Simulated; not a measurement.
# TlSc3B, a composed functional +U: a self-consistent calculation at fixed positions

Program: an electronic-structure code (development build), plane waves with its own PAW datasets. The cell is strained, with displaced atoms. It was generated, and needn't be a real material.

## Input

Lengths are in Å, energies in eV and positions fractional. Keys for the starting density, mixing and convergence are left out.

```yaml
crystal:
  lattice:
    - [4.437015, 0.053635, -0.008022]
    - [0.053635, 4.452864, 0.002152]
    - [-0.008022, 0.002152, 4.432133]
  atoms:
    - { symbol: Tl, position: [0.001674, 0.999294, 0.998821] }
    - { symbol: Sc, position: [0.009977, 0.515376, 0.490875] }
    - { symbol: Sc, position: [0.516358, 0.988421, 0.502438] }
    - { symbol: Sc, position: [0.506562, 0.50382, 0.015334] }
    - { symbol: B, position: [0.492761, 0.499772, 0.502268] }
kpoints:
  mp_grid: { grid: [4, 4, 4], shift: [0.0, 0.5, 0.0] }
magnetization:
  spin_polarized: false
scf:
  occupations: { method: fermi_dirac, width: 0.0226 }
  lower_state_search: "off"
hamiltonian:
  pseudopotentials: { kind: paw }
  xc: { exchange: { rpw86: 0.46, slater: 0.54 }, correlation: pbe }
  hubbard:
    projectors: all-electron-ortho-atomic
    sites: [{ species: Sc, l: d, u_eff: 6.78 }]
basis:
  ecutwfc: 420
```

## Result

- Free energy: -17732.3295 eV per cell, -3546.4659 eV per atom (its zero depends on the PAW datasets)
- Energy extrapolated to zero smearing: -17732.3260 eV per cell
- Valence electrons: 49
- k-points at the start of the run: 32
- Spin: not polarised

Electrons near each atom are the smooth valence density's integral over a sphere (radii in Å: Tl 1.40, Sc 1.40, B 1.15). The spheres may overlap, only waves up to 11 Å⁻¹ are summed, and the values aren't ionic charges.

| Atom | Electrons |
|---|---|
| Tl 1 | 11.62 |
| Sc 2 | 9.70 |
| Sc 3 | 9.68 |
| Sc 4 | 9.70 |
| B 5 | 3.35 |

Eigenvalues of the Hubbard occupation matrices (for one spin):

- Sc 2 3d: 0.04 0.12 0.12 0.15 0.33
- Sc 3 3d: 0.05 0.12 0.13 0.16 0.31
- Sc 4 3d: 0.04 0.12 0.12 0.16 0.33

Long-wave Fourier components of the smooth valence density, as its integral over the cell times exp(-iG·r), in electrons:

| h k l | d, Å | Re | Im |
|---|---|---|---|
| 0 1 0 | 4.452 | -0.94 | 1.63 |
| 1 0 0 | 4.436 | -0.93 | 0.44 |
| 0 0 1 | 4.432 | -0.99 | -1.03 |
| 1 1 0 | 3.181 | 2.78 | 0.83 |
| 0 1 1 | 3.143 | 2.70 | 0.21 |
| 1 0 -1 | 3.141 | 2.66 | -0.18 |
| 0 1 -1 | 3.139 | 2.61 | -2.04 |
| 1 0 1 | 3.130 | 2.62 | 0.21 |
| 1 -1 0 | 3.105 | 2.68 | 0.78 |
| 1 1 -1 | 2.587 | 20.7 | -1.22 |
| 1 1 1 | 2.582 | 20.6 | -1.71 |
| 1 -1 -1 | 2.547 | 20.4 | -0.75 |
| 1 -1 1 | 2.539 | 20.2 | -1.22 |
| 0 2 0 | 2.226 | 19.0 | -0.46 |

This state isn't known to be the ground state.
